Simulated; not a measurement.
# Sb4C4B3, r2SCAN: a self-consistent calculation at fixed positions

Program: an electronic-structure code (development build), plane waves with its own PAW datasets. The cell is a known structure type with other elements put in, at an estimated volume. It was generated, and needn't be a real material.

## Input

Lengths are in Å, energies in eV and positions fractional. Keys for the starting density, mixing and convergence are left out.

```yaml
crystal:
  lattice:
    - [3.592407, 0.0, 0.0]
    - [-0.015201, 3.628923, 0.0]
    - [-1.379802, -0.687713, 11.602733]
  atoms:
    - { symbol: Sb, position: [0.198, 0.9717, 0.34983] }
    - { symbol: Sb, position: [0.802, 0.0283, 0.65017] }
    - { symbol: Sb, position: [0.6124, 0.4354, 0.13729] }
    - { symbol: Sb, position: [0.3876, 0.5646, 0.86271] }
    - { symbol: C, position: [0.123, 0.927, 0.1202] }
    - { symbol: C, position: [0.877, 0.073, 0.8798] }
    - { symbol: C, position: [0.697, 0.464, 0.3317] }
    - { symbol: C, position: [0.303, 0.536, 0.6683] }
    - { symbol: B, position: [0.0, 0.0, 0.0] }
    - { symbol: B, position: [0.74, 0.477, 0.455] }
    - { symbol: B, position: [0.26, 0.523, 0.545] }
kpoints:
  mp_grid: { grid: [5, 5, 2], shift: [0.5, 0.0, 0.5] }
magnetization:
  spin_polarized: false
scf:
  occupations: { method: fermi_dirac }
  lower_state_search: "off"
hamiltonian:
  pseudopotentials: { kind: paw }
  xc: r2scan
basis:
  ecutwfc: 500
```

## Result

- Free energy: -27458.7191 eV per cell, -2496.2472 eV per atom (its zero depends on the PAW datasets)
- Energy extrapolated to zero smearing: -27458.6663 eV per cell
- Valence electrons: 85
- k-points at the start of the run: 25
- Spin: not polarised

Electrons near each atom are the smooth valence density's integral over a sphere (radii in Å: Sb 1.40, C 1.06, B 1.15). The spheres may overlap, only waves up to 11 Å⁻¹ are summed, and the values aren't ionic charges.

| Atom | Electrons |
|---|---|
| Sb 1 | 12.93 |
| Sb 2 | 12.93 |
| Sb 3 | 13.01 |
| Sb 4 | 13.01 |
| C 5 | 3.88 |
| C 6 | 3.88 |
| C 7 | 3.99 |
| C 8 | 3.99 |
| B 9 | 3.60 |
| B 10 | 3.19 |
| B 11 | 3.19 |

Long-wave Fourier components of the smooth valence density, as its integral over the cell times exp(-iG·r), in electrons:

| h k l | d, Å | Re | Im |
|---|---|---|---|
| 0 0 1 | 11.603 | 1.03 | 0.00 |
| 0 0 2 | 5.801 | -8.38 | 0.00 |
| 0 0 3 | 3.868 | 3.56 | 0.00 |
| 0 1 0 | 3.623 | -0.83 | 0.00 |
| 1 0 0 | 3.567 | -5.13 | 0.00 |
| 1 0 -1 | 3.529 | -5.29 | 0.00 |
| 0 1 -1 | 3.518 | -9.62 | 0.00 |
| 0 1 1 | 3.401 | -14.6 | 0.00 |
| 1 0 1 | 3.302 | -10.3 | 0.00 |
| 1 0 -2 | 3.213 | -16.7 | 0.00 |
| 0 1 -2 | 3.158 | 5.53 | 0.00 |
| 0 1 2 | 2.994 | -7.79 | 0.00 |
| 0 0 4 | 2.901 | -34.5 | 0.00 |
| 1 0 2 | 2.890 | 20.4 | 0.00 |

This state isn't known to be the ground state.
